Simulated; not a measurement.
# Ba2Ti2O6, r2SCAN: a self-consistent calculation at fixed positions

Program: an electronic-structure code (development build), plane waves with its own PAW datasets. The cell matches entry 5910149 of the Crystallography Open Database, at 1.009 times its volume per atom.

## Input

Lengths are in Å, energies in eV and positions fractional. Keys for the starting density, mixing and convergence are left out.

```yaml
crystal:
  lattice:
    - [3.98217052, 0.0, 0.0]
    - [0.0, 3.98217052, 0.0]
    - [0.0, 0.0, 7.96434104]
  atoms:
    - { symbol: Ba, position: [0.0, 0.0, 0.0] }
    - { symbol: Ba, position: [0.0, 0.0, 0.5] }
    - { symbol: Ti, position: [0.5, 0.5, 0.25] }
    - { symbol: Ti, position: [0.5, 0.5, 0.75] }
    - { symbol: O, position: [0.5, 0.5, 0.0] }
    - { symbol: O, position: [0.5, 0.5, 0.5] }
    - { symbol: O, position: [0.0, 0.5, 0.25] }
    - { symbol: O, position: [0.0, 0.5, 0.75] }
    - { symbol: O, position: [0.5, 0.0, 0.25] }
    - { symbol: O, position: [0.5, 0.0, 0.75] }
kpoints:
  mp_grid: { grid: [5, 5, 3], shift: [0.5, 0.5, 0.5] }
magnetization:
  spin_polarized: true
scf:
  occupations: { method: fermi_dirac }
hamiltonian:
  pseudopotentials: { kind: paw }
  xc: r2scan
basis:
  ecutwfc: 500
```

## Result

- Free energy: -20367.5860 eV per cell, -2036.7586 eV per atom (its zero depends on the PAW datasets)
- Energy extrapolated to zero smearing: -20367.5860 eV per cell
- Valence electrons: 80
- k-points at the start of the run: 12
- Spin: collinear, with every site's spin moment under 0.01 μB

Electrons near each atom are the smooth valence density's integral over a sphere (radii in Å: Ba 1.40, Ti 1.40, O 0.95). The spheres may overlap, only waves up to 11 Å⁻¹ are summed, and the values aren't ionic charges.

| Atom | Electrons |
|---|---|
| Ba 1 | 7.45 |
| Ba 2 | 7.45 |
| Ti 3 | 11.71 |
| Ti 4 | 11.71 |
| O 5 | 5.75 |
| O 6 | 5.75 |
| O 7 | 5.75 |
| O 8 | 5.75 |
| O 9 | 5.75 |
| O 10 | 5.75 |

Long-wave Fourier components of the smooth valence density, as its integral over the cell times exp(-iG·r), in electrons:

| h k l | d, Å | Re | Im |
|---|---|---|---|
| 0 0 2 | 3.982 | -17.0 | 0.00 |
| 0 1 0 | 3.982 | -17.0 | 0.00 |
| 1 0 0 | 3.982 | -17.0 | 0.00 |
| 0 1 2 | 2.816 | 10.9 | 0.00 |
| 0 1 -2 | 2.816 | 10.9 | 0.00 |
| 1 0 2 | 2.816 | 10.9 | 0.00 |
| 1 0 -2 | 2.816 | 10.9 | 0.00 |
| 1 1 0 | 2.816 | 10.9 | 0.00 |
| 1 -1 0 | 2.816 | 10.9 | 0.00 |
| 1 1 2 | 2.299 | 14.1 | 0.00 |
| 1 1 -2 | 2.299 | 14.1 | 0.00 |
| 1 -1 2 | 2.299 | 14.1 | 0.00 |
| 1 -1 -2 | 2.299 | 14.1 | 0.00 |
| 0 0 4 | 1.991 | 29.5 | 0.00 |

This state isn't known to be the ground state.
